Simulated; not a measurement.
# Mo6NaTe8, r2SCAN: a self-consistent calculation at fixed positions

Program: an electronic-structure code (development build), plane waves with its own PAW datasets. The cell is a known structure type with other elements put in, at an estimated volume. It was generated, and needn't be a real material.

## Input

Lengths are in Å, energies in eV and positions fractional. Keys for the starting density, mixing and convergence are left out.

```yaml
crystal:
  lattice:
    - [5.11884, 2.955365, 4.176924]
    - [-5.11884, 2.955365, 4.176924]
    - [0.0, -5.91073, 4.176924]
  atoms:
    - { symbol: Mo, position: [0.4154, 0.5592, 0.2329] }
    - { symbol: Mo, position: [0.2329, 0.4154, 0.5592] }
    - { symbol: Mo, position: [0.5592, 0.2329, 0.4154] }
    - { symbol: Mo, position: [0.5846, 0.4408, 0.7671] }
    - { symbol: Mo, position: [0.7671, 0.5846, 0.4408] }
    - { symbol: Mo, position: [0.4408, 0.7671, 0.5846] }
    - { symbol: Na, position: [0.0, 0.0, 0.0] }
    - { symbol: Te, position: [0.7559, 0.3755, 0.1187] }
    - { symbol: Te, position: [0.1187, 0.7559, 0.3755] }
    - { symbol: Te, position: [0.3755, 0.1187, 0.7559] }
    - { symbol: Te, position: [0.2441, 0.6245, 0.8813] }
    - { symbol: Te, position: [0.8813, 0.2441, 0.6245] }
    - { symbol: Te, position: [0.6245, 0.8813, 0.2441] }
    - { symbol: Te, position: [0.2288, 0.2288, 0.2288] }
    - { symbol: Te, position: [0.7712, 0.7712, 0.7712] }
kpoints:
  mp_grid: { grid: [3, 3, 3], shift: [0.5, 0.5, 0.5] }
magnetization:
  spin_polarized: false
scf:
  occupations: { method: gaussian, width: 0.0213 }
  lower_state_search: "off"
hamiltonian:
  pseudopotentials: { kind: paw }
  xc: r2scan
basis:
  ecutwfc: 500
```

## Result

- Free energy: -87256.9676 eV per cell, -5817.1312 eV per atom (its zero depends on the PAW datasets)
- Energy extrapolated to zero smearing: -87256.9652 eV per cell
- Valence electrons: 221
- k-points at the start of the run: 6
- Spin: not polarised

Electrons near each atom are the smooth valence density's integral over a sphere (radii in Å: Mo 1.40, Na 1.40, Te 1.40). The spheres may overlap, only waves up to 11 Å⁻¹ are summed, and the values aren't ionic charges.

| Atom | Electrons |
|---|---|
| Mo 1 | 12.55 |
| Mo 2 | 12.55 |
| Mo 3 | 12.55 |
| Mo 4 | 12.55 |
| Mo 5 | 12.55 |
| Mo 6 | 12.55 |
| Na 7 | 8.29 |
| Te 8 | 14.20 |
| Te 9 | 14.20 |
| Te 10 | 14.20 |
| Te 11 | 14.20 |
| Te 12 | 14.20 |
| Te 13 | 14.20 |
| Te 14 | 14.23 |
| Te 15 | 14.23 |

Long-wave Fourier components of the smooth valence density, as its integral over the cell times exp(-iG·r), in electrons:

| h k l | d, Å | Re | Im |
|---|---|---|---|
| 0 0 1 | 7.238 | -28.2 | 0.00 |
| 0 1 0 | 7.238 | -28.2 | 0.00 |
| 1 0 0 | 7.238 | -28.2 | 0.00 |
| 0 1 -1 | 5.119 | 9.64 | 0.00 |
| 1 0 -1 | 5.119 | 9.64 | 0.00 |
| 1 -1 0 | 5.119 | 9.64 | 0.00 |
| 0 1 1 | 5.117 | 7.32 | 0.00 |
| 1 0 1 | 5.117 | 7.32 | 0.00 |
| 1 1 0 | 5.117 | 7.32 | 0.00 |
| 1 1 -1 | 4.179 | 10.1 | 0.00 |
| 1 -1 1 | 4.179 | 10.1 | 0.00 |
| 1 -1 -1 | 4.179 | 10.1 | 0.00 |
| 1 1 1 | 4.177 | 13.8 | 0.00 |
| 0 0 2 | 3.619 | -29.2 | 0.00 |

This state isn't known to be the ground state.
